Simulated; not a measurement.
# Ni2As2, a composed functional: a self-consistent calculation at fixed positions

Program: an electronic-structure code (development build), plane waves with its own PAW datasets. The cell matches entry 9008902 of the Crystallography Open Database, at 0.975 times its volume per atom.

## Input

Lengths are in Å, energies in eV and positions fractional. Keys for the starting density, mixing and convergence are left out.

```yaml
crystal:
  lattice:
    - [3.57127991, 0.0, 0.0]
    - [-1.78563995, 3.09281565, 0.0]
    - [0.0, 0.0, 4.96628014]
  atoms:
    - { symbol: Ni, position: [0.0, 0.0, 0.0] }
    - { symbol: Ni, position: [0.0, 0.0, 0.5] }
    - { symbol: As, position: [0.33333, 0.66667, 0.25] }
    - { symbol: As, position: [0.66666, 0.33333, 0.75] }
kpoints:
  mp_grid: { grid: [6, 6, 4], shift: [0.0, 0.0, 0.0] }
magnetization:
  spin_polarized: false
scf:
  occupations: { method: fermi_dirac, width: 0.0954 }
  lower_state_search: "off"
hamiltonian:
  pseudopotentials: { kind: paw }
  xc: { exchange: pbe, correlation: lda }
basis:
  ecutwfc: 420
```

## Result

- Free energy: -21526.5775 eV per cell, -5381.6444 eV per atom (its zero depends on the PAW datasets)
- Energy extrapolated to zero smearing: -21526.5512 eV per cell
- Valence electrons: 66
- k-points at the start of the run: 21
- Spin: not polarised

Electrons near each atom are the smooth valence density's integral over a sphere (radii in Å: Ni 1.38, As 1.40). The spheres may overlap, only waves up to 11 Å⁻¹ are summed, and the values aren't ionic charges.

| Atom | Electrons |
|---|---|
| Ni 1 | 18.17 |
| Ni 2 | 18.17 |
| As 3 | 14.36 |
| As 4 | 14.36 |

Long-wave Fourier components of the smooth valence density, as its integral over the cell times exp(-iG·r), in electrons:

| h k l | d, Å | Re | Im |
|---|---|---|---|
| 1 0 0 | 3.093 | 17.5 | 0.00 |
| 0 1 0 | 3.093 | 17.5 | 0.00 |
| 1 -1 0 | 3.093 | 17.5 | 0.00 |
| 1 0 1 | 2.625 | -15.9 | 0.00 |
| 1 0 -1 | 2.625 | 15.9 | 0.00 |
| 1 -1 1 | 2.625 | 15.9 | 0.00 |
| 1 -1 -1 | 2.625 | -15.9 | 0.00 |
| 0 1 1 | 2.625 | 15.9 | 0.00 |
| 0 1 -1 | 2.625 | -15.9 | 0.00 |
| 0 0 2 | 2.483 | 7.13 | 0.00 |
| 1 0 2 | 1.936 | 27.3 | 0.00 |
| 1 0 -2 | 1.936 | 27.3 | 0.00 |
| 1 -1 2 | 1.936 | 27.3 | 0.00 |
| 1 -1 -2 | 1.936 | 27.3 | 0.00 |

This state isn't known to be the ground state.
